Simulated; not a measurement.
# Sn2Zr2F12, PBE: a self-consistent calculation at fixed positions

Program: an electronic-structure code (development build), plane waves with its own PAW datasets. The cell matches entry 1567866 of the Crystallography Open Database, at 1.047 times its volume per atom.

## Input

Lengths are in Å, energies in eV and positions fractional. Keys for the starting density, mixing and convergence are left out.

```yaml
crystal:
  lattice:
    - [6.714658, 0.0, 0.0]
    - [0.0, 5.331897, 0.0]
    - [-2.915508, 0.0, 6.475508]
  atoms:
    - { symbol: Sn, position: [0.75, 0.031, 0.25] }
    - { symbol: Sn, position: [0.25, 0.969, 0.75] }
    - { symbol: Zr, position: [0.75, 0.48265, 0.75] }
    - { symbol: Zr, position: [0.25, 0.51735, 0.25] }
    - { symbol: F, position: [0.6795, 0.205, 0.9173] }
    - { symbol: F, position: [0.8205, 0.205, 0.5827] }
    - { symbol: F, position: [0.3205, 0.795, 0.0827] }
    - { symbol: F, position: [0.1795, 0.795, 0.4173] }
    - { symbol: F, position: [0.9184, 0.6849, 0.0332] }
    - { symbol: F, position: [0.5816, 0.6849, 0.4668] }
    - { symbol: F, position: [0.0816, 0.3151, 0.9668] }
    - { symbol: F, position: [0.4184, 0.3151, 0.5332] }
    - { symbol: F, position: [0.5101, 0.6842, 0.8082] }
    - { symbol: F, position: [0.9899, 0.6842, 0.6918] }
    - { symbol: F, position: [0.4899, 0.3158, 0.1918] }
    - { symbol: F, position: [0.0101, 0.3158, 0.3082] }
kpoints:
  mp_grid: { grid: [3, 4, 3], shift: [0.5, 0.5, 0.5] }
magnetization:
  spin_polarized: false
scf:
  occupations: { method: fermi_dirac }
  lower_state_search: "off"
hamiltonian:
  pseudopotentials: { kind: paw }
  xc: pbe
basis:
  ecutwfc: 420
```

## Result

- Free energy: -30133.9895 eV per cell, -1883.3743 eV per atom (its zero depends on the PAW datasets)
- Energy extrapolated to zero smearing: -30133.9895 eV per cell
- Valence electrons: 136
- k-points at the start of the run: 10
- Spin: not polarised

Electrons near each atom are the smooth valence density's integral over a sphere (radii in Å: Sn 1.40, Zr 1.40, F 0.96). The spheres may overlap, only waves up to 11 Å⁻¹ are summed, and the values aren't ionic charges.

| Atom | Electrons |
|---|---|
| Sn 1 | 11.91 |
| Sn 2 | 11.91 |
| Zr 3 | 10.05 |
| Zr 4 | 10.05 |
| F 5 | 6.72 |
| F 6 | 6.72 |
| F 7 | 6.72 |
| F 8 | 6.72 |
| F 9 | 6.72 |
| F 10 | 6.72 |
| F 11 | 6.72 |
| F 12 | 6.72 |
| F 13 | 6.73 |
| F 14 | 6.73 |
| F 15 | 6.73 |
| F 16 | 6.73 |

Long-wave Fourier components of the smooth valence density, as its integral over the cell times exp(-iG·r), in electrons:

| h k l | d, Å | Re | Im |
|---|---|---|---|
| 1 0 -1 | 5.792 | 9.51 | 0.00 |
| 0 1 0 | 5.332 | -9.42 | 0.00 |
| 0 1 1 | 4.116 | -6.68 | 0.00 |
| 0 1 -1 | 4.116 | 6.68 | 0.00 |
| 1 1 0 | 4.021 | 14.1 | 0.00 |
| 1 -1 0 | 4.021 | -14.1 | 0.00 |
| 1 1 -1 | 3.923 | -37.3 | 0.00 |
| 1 -1 -1 | 3.923 | -37.3 | 0.00 |
| 1 0 1 | 3.747 | -2.02 | 0.00 |
| 0 0 2 | 3.238 | -14.0 | 0.00 |
| 1 1 1 | 3.066 | 18.1 | 0.00 |
| 1 -1 1 | 3.066 | 18.1 | 0.00 |
| 2 0 0 | 3.061 | -8.64 | 0.00 |
| 1 1 -2 | 2.938 | -15.2 | 0.00 |

This state isn't known to be the ground state.
